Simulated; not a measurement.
# Os2Br4Rb2, a composed functional: a self-consistent calculation at fixed positions

Program: an electronic-structure code (development build), plane waves with its own PAW datasets. The cell is a known structure type with other elements put in, at an estimated volume. It was generated, and needn't be a real material.

## Input

Lengths are in Å, energies in eV and positions fractional. Keys for the starting density, mixing and convergence are left out.

```yaml
crystal:
  lattice:
    - [0.0, 4.366722, 0.0]
    - [7.564715, -2.183361, 0.0]
    - [0.0, 0.0, -7.658774]
  atoms:
    - { symbol: Os, position: [0.1029, 0.2058, 0.25] }
    - { symbol: Os, position: [0.8971, 0.7942, 0.75] }
    - { symbol: Br, position: [0.0, 0.0, 0.0] }
    - { symbol: Br, position: [0.0, 0.0, 0.5] }
    - { symbol: Br, position: [0.3038, 0.6076, 0.75] }
    - { symbol: Br, position: [0.6962, 0.3924, 0.25] }
    - { symbol: Rb, position: [0.6271, 0.2542, 0.75] }
    - { symbol: Rb, position: [0.3729, 0.7458, 0.25] }
kpoints:
  mp_grid: { grid: [3, 1, 1], shift: [0, 0, 0] }
magnetization:
  spin_polarized: false
scf:
  occupations: { method: fermi_dirac }
hamiltonian:
  pseudopotentials: { kind: paw }
  xc:
    exchange: pbe
    correlation: pbe
    exx: { coeff: 0.41, omega: 0.233 }
basis:
  ecutwfc: 420
```

## Result

The hybrid ran on the mesh above. Its free energy and density were then corrected to a 4×3×3 mesh, by adding the change that a PBE run showed between the two meshes.

- Free energy: -40458.9908 eV per cell, -5057.3738 eV per atom (its zero depends on the PAW datasets)
- Valence electrons: 78
- k-points at the start of the run: 2
- Spin: not polarised

Electrons near each atom are the smooth valence density's integral over a sphere (radii in Å: Os 1.40, Br 1.40, Rb 1.40). The spheres may overlap, only waves up to 11 Å⁻¹ are summed, and the values aren't ionic charges.

| Atom | Electrons |
|---|---|
| Os 1 | 14.72 |
| Os 2 | 14.72 |
| Br 3 | 6.31 |
| Br 4 | 6.31 |
| Br 5 | 6.15 |
| Br 6 | 6.15 |
| Rb 7 | 7.45 |
| Rb 8 | 7.45 |

Long-wave Fourier components of the smooth valence density, as its integral over the cell times exp(-iG·r), in electrons:

| h k l | d, Å | Re | Im |
|---|---|---|---|
| 0 1 0 | 7.565 | 10.2 | 0.00 |
| 0 1 1 | 5.382 | -18.8 | 0.00 |
| 0 1 -1 | 5.382 | 18.8 | 0.00 |
| 1 0 0 | 4.196 | 16.8 | 0.00 |
| 1 -1 0 | 4.196 | 16.8 | 0.00 |
| 0 0 2 | 3.829 | -32.8 | 0.00 |
| 0 2 0 | 3.782 | -19.6 | 0.00 |
| 1 0 1 | 3.680 | -13.3 | 0.00 |
| 1 0 -1 | 3.680 | 13.3 | 0.00 |
| 1 -1 1 | 3.680 | 13.3 | 0.00 |
| 1 -1 -1 | 3.680 | -13.3 | 0.00 |
| 0 1 2 | 3.417 | 7.10 | 0.00 |
| 0 1 -2 | 3.417 | 7.10 | 0.00 |
| 0 2 1 | 3.391 | -4.43 | 0.00 |

A later search on this cell and these settings reached a state 24 meV per atom lower, so the state above isn't the ground state.
